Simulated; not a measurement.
# Cl8Li6Co, PBE: a self-consistent calculation at fixed positions

Program: an electronic-structure code (development build), plane waves with its own PAW datasets. The cell is a slab in vacuum. It was generated, and needn't be a real material.

## Input

Lengths are in Å, energies in eV and positions fractional. Keys for the starting density, mixing and convergence are left out.

```yaml
crystal:
  lattice:
    - [7.170456, 0.0, 0.0]
    - [-0.042871, 10.1251, 0.0]
    - [0.0, 0.0, 18.98590767]
  atoms:
    - { symbol: Cl, position: [0.387988, 0.627035, 0.55087144] }
    - { symbol: Cl, position: [0.128213, 0.877512, 0.44958994] }
    - { symbol: Cl, position: [0.371695, 0.13404, 0.55098838] }
    - { symbol: Cl, position: [0.12332, 0.378849, 0.4633824] }
    - { symbol: Cl, position: [0.622046, 0.382144, 0.45819738] }
    - { symbol: Cl, position: [0.635309, 0.875663, 0.44770048] }
    - { symbol: Cl, position: [0.87689, 0.629464, 0.54863542] }
    - { symbol: Cl, position: [0.875375, 0.124082, 0.55085514] }
    - { symbol: Li, position: [0.878683, 0.382097, 0.55107059] }
    - { symbol: Li, position: [0.628057, 0.129014, 0.45832282] }
    - { symbol: Li, position: [0.874525, 0.881924, 0.54670911] }
    - { symbol: Li, position: [0.622461, 0.638775, 0.45623564] }
    - { symbol: Li, position: [0.132805, 0.624894, 0.45631926] }
    - { symbol: Li, position: [0.127082, 0.124877, 0.46015346] }
    - { symbol: Co, position: [0.381553, 0.373311, 0.55229952] }
kpoints:
  mp_grid: { grid: [3, 2, 1], shift: [0.0, 0.0, 0.0] }
magnetization:
  spin_polarized: false
scf:
  occupations: { method: gaussian, width: 0.1755 }
  lower_state_search: "off"
hamiltonian:
  pseudopotentials: { kind: paw }
  xc: pbe
efield:
  axis: 3
  dipole_correction: true
basis:
  ecutwfc: 420
```

## Result

- Free energy: -15008.6431 eV per cell, -1000.5762 eV per atom (its zero depends on the PAW datasets)
- Energy extrapolated to zero smearing: -15008.5607 eV per cell
- Valence electrons: 91
- k-points at the start of the run: 4
- Spin: not polarised

Electrons near each atom are the smooth valence density's integral over a sphere (radii in Å: Cl 1.28, Li 1.40, Co 1.39). The spheres may overlap, only waves up to 11 Å⁻¹ are summed, and the values aren't ionic charges.

| Atom | Electrons |
|---|---|
| Cl 1 | 6.15 |
| Cl 2 | 6.19 |
| Cl 3 | 6.18 |
| Cl 4 | 6.21 |
| Cl 5 | 6.20 |
| Cl 6 | 6.20 |
| Cl 7 | 6.23 |
| Cl 8 | 6.24 |
| Li 9 | 2.56 |
| Li 10 | 2.51 |
| Li 11 | 2.52 |
| Li 12 | 2.61 |
| Li 13 | 2.52 |
| Li 14 | 2.57 |
| Co 15 | 15.99 |

Long-wave Fourier components of the smooth valence density, as its integral over the cell times exp(-iG·r), in electrons:

| h k l | d, Å | Re | Im |
|---|---|---|---|
| 0 0 1 | 18.986 | -85.5 | 5.02 |
| 0 1 0 | 10.125 | -11.3 | -11.1 |
| 0 0 2 | 9.493 | 70.4 | -9.09 |
| 0 1 1 | 8.934 | 15.6 | 6.28 |
| 0 1 -1 | 8.934 | 6.14 | 14.9 |
| 1 0 0 | 7.170 | -8.13 | -6.88 |
| 0 1 2 | 6.925 | -18.0 | -1.38 |
| 0 1 -2 | 6.925 | -0.94 | -17.1 |
| 1 0 1 | 6.708 | 10.2 | 3.88 |
| 1 0 -1 | 6.708 | 4.92 | 9.09 |
| 0 0 3 | 6.329 | -49.0 | 11.5 |
| 1 -1 0 | 5.863 | 16.8 | -0.43 |
| 1 1 0 | 5.840 | 0.43 | 15.3 |
| 1 0 2 | 5.722 | -10.7 | -0.53 |

This state isn't known to be the ground state.
